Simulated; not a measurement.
# Cs2F6HK, r2SCAN: a self-consistent calculation at fixed positions

Program: an electronic-structure code (development build), plane waves with its own PAW datasets. The cell is a known structure type with other elements put in, at an estimated volume, with no exact symmetry. It was generated, and needn't be a real material.

## Input

Lengths are in Å, energies in eV and positions fractional. Keys for the starting density, mixing and convergence are left out.

```yaml
crystal:
  lattice:
    - [-0.00250089, 4.512889, 4.48841433]
    - [4.44136323, -0.0058265, 4.49173994]
    - [4.41160724, 4.48645862, 0.02392948]
  atoms:
    - { symbol: Cs, position: [0.248155, 0.245069, 0.254227] }
    - { symbol: Cs, position: [0.754896, 0.749934, 0.747576] }
    - { symbol: F, position: [0.776893, 0.217676, 0.218692] }
    - { symbol: F, position: [0.219351, 0.779422, 0.216523] }
    - { symbol: F, position: [0.224703, 0.769013, 0.785154] }
    - { symbol: F, position: [0.769569, 0.224077, 0.78646] }
    - { symbol: F, position: [0.214549, 0.220496, 0.783151] }
    - { symbol: F, position: [0.771376, 0.779789, 0.221357] }
    - { symbol: H, position: [0.997354, 0.005317, 0.996483] }
    - { symbol: K, position: [0.496444, 0.502622, 0.503461] }
kpoints:
  mp_grid: { grid: [4, 4, 4], shift: [0.0, 0.0, 0.0] }
magnetization:
  spin_polarized: false
scf:
  occupations: { method: fermi_dirac, width: 0.0458 }
  lower_state_search: "off"
hamiltonian:
  pseudopotentials: { kind: paw }
  xc: r2scan
basis:
  ecutwfc: 500
```

## Result

- Free energy: -17787.7808 eV per cell, -1778.7781 eV per atom (its zero depends on the PAW datasets)
- Energy extrapolated to zero smearing: -17787.6826 eV per cell
- Valence electrons: 70
- k-points at the start of the run: 36
- Spin: not polarised

Electrons near each atom are the smooth valence density's integral over a sphere (radii in Å: Cs 1.40, F 0.96, H 0.66, K 1.40). The spheres may overlap, only waves up to 11 Å⁻¹ are summed, and the values aren't ionic charges.

| Atom | Electrons |
|---|---|
| Cs 1 | 6.68 |
| Cs 2 | 6.68 |
| F 3 | 6.56 |
| F 4 | 6.56 |
| F 5 | 6.57 |
| F 6 | 6.56 |
| F 7 | 6.56 |
| F 8 | 6.56 |
| H 9 | 0.22 |
| K 10 | 7.94 |

Long-wave Fourier components of the smooth valence density, as its integral over the cell times exp(-iG·r), in electrons:

| h k l | d, Å | Re | Im |
|---|---|---|---|
| 0 1 0 | 5.176 | 0.54 | 0.16 |
| 1 0 0 | 5.170 | 0.34 | 0.01 |
| 1 1 1 | 5.166 | 0.94 | 0.30 |
| 0 0 1 | 5.130 | 1.43 | 0.08 |
| 1 0 1 | 4.503 | 10.2 | 0.05 |
| 1 1 0 | 4.478 | 10.2 | 0.22 |
| 0 1 1 | 4.428 | 10.3 | -1.16 |
| 2 1 1 | 3.182 | 2.52 | -1.09 |
| 1 -1 0 | 3.168 | 2.26 | 0.58 |
| 0 1 -1 | 3.168 | 2.65 | 0.63 |
| 1 2 1 | 3.158 | 2.47 | -1.03 |
| 1 1 2 | 3.146 | 2.86 | -0.23 |
| 1 0 -1 | 3.139 | 2.43 | 0.01 |
| 2 0 1 | 2.717 | -6.80 | -0.31 |

This state isn't known to be the ground state.
